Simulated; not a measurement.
# Pr2H8Rb4, a composed functional: a self-consistent calculation at fixed positions

Program: an electronic-structure code (development build), plane waves with its own PAW datasets. The cell is a known structure type with other elements put in, at an estimated volume. It was generated, and needn't be a real material.

## Input

Lengths are in Å, energies in eV and positions fractional. Keys for the starting density, mixing and convergence are left out.

```yaml
crystal:
  lattice:
    - [6.084614, 0.0, 0.0]
    - [0.0, 6.084614, 0.0]
    - [0.0, 0.0, 8.870567]
  atoms:
    - { symbol: Pr, position: [0.0, 0.0, 0.0] }
    - { symbol: Pr, position: [0.5, 0.5, 0.5] }
    - { symbol: H, position: [0.2023, 0.2023, 0.0] }
    - { symbol: H, position: [0.2977, 0.7023, 0.5] }
    - { symbol: H, position: [0.7977, 0.7977, 0.0] }
    - { symbol: H, position: [0.7023, 0.2977, 0.5] }
    - { symbol: H, position: [0.0, 0.0, 0.1971] }
    - { symbol: H, position: [0.5, 0.5, 0.6971] }
    - { symbol: H, position: [0.5, 0.5, 0.3029] }
    - { symbol: H, position: [0.0, 0.0, 0.8029] }
    - { symbol: Rb, position: [0.0, 0.5, 0.25] }
    - { symbol: Rb, position: [0.0, 0.5, 0.75] }
    - { symbol: Rb, position: [0.5, 0.0, 0.25] }
    - { symbol: Rb, position: [0.5, 0.0, 0.75] }
kpoints:
  mp_grid: { grid: [3, 3, 2], shift: [0.0, 0.0, 0.0] }
magnetization:
  spin_polarized: false
scf:
  occupations: { method: gaussian, width: 0.2958 }
  lower_state_search: "off"
hamiltonian:
  pseudopotentials: { kind: paw }
  xc:
    exchange: { pbe: { weight: 1.0, kappa: 0.73, mu: 0.2126 } }
    correlation: pbe
basis:
  ecutwfc: 420
```

## Result

- Free energy: -27015.3921 eV per cell, -1929.6709 eV per atom (its zero depends on the PAW datasets)
- Energy extrapolated to zero smearing: -27014.7901 eV per cell
- Valence electrons: 70
- k-points at the start of the run: 6
- Spin: not polarised

Electrons near each atom are the smooth valence density's integral over a sphere (radii in Å: Pr 1.40, H 0.66, Rb 1.40). The spheres may overlap, only waves up to 11 Å⁻¹ are summed, and the values aren't ionic charges.

| Atom | Electrons |
|---|---|
| Pr 1 | 11.05 |
| Pr 2 | 11.05 |
| H 3 | 0.76 |
| H 4 | 0.76 |
| H 5 | 0.76 |
| H 6 | 0.76 |
| H 7 | 0.76 |
| H 8 | 0.76 |
| H 9 | 0.76 |
| H 10 | 0.76 |
| Rb 11 | 7.46 |
| Rb 12 | 7.46 |
| Rb 13 | 7.46 |
| Rb 14 | 7.46 |

Long-wave Fourier components of the smooth valence density, as its integral over the cell times exp(-iG·r), in electrons:

| h k l | d, Å | Re | Im |
|---|---|---|---|
| 0 1 1 | 5.018 | 20.6 | 0.00 |
| 0 1 -1 | 5.018 | 20.6 | 0.00 |
| 1 0 1 | 5.018 | 20.6 | 0.00 |
| 1 0 -1 | 5.018 | 20.6 | 0.00 |
| 0 0 2 | 4.435 | -6.14 | 0.00 |
| 1 1 0 | 4.303 | -2.59 | 0.00 |
| 1 -1 0 | 4.303 | -2.59 | 0.00 |
| 1 1 1 | 3.871 | -3.56 | 0.00 |
| 1 1 -1 | 3.871 | -3.56 | 0.00 |
| 1 -1 1 | 3.871 | 3.56 | 0.00 |
| 1 -1 -1 | 3.871 | 3.56 | 0.00 |
| 1 1 2 | 3.088 | 26.6 | 0.00 |
| 1 1 -2 | 3.088 | 26.6 | 0.00 |
| 1 -1 2 | 3.088 | 26.6 | 0.00 |

This state isn't known to be the ground state.
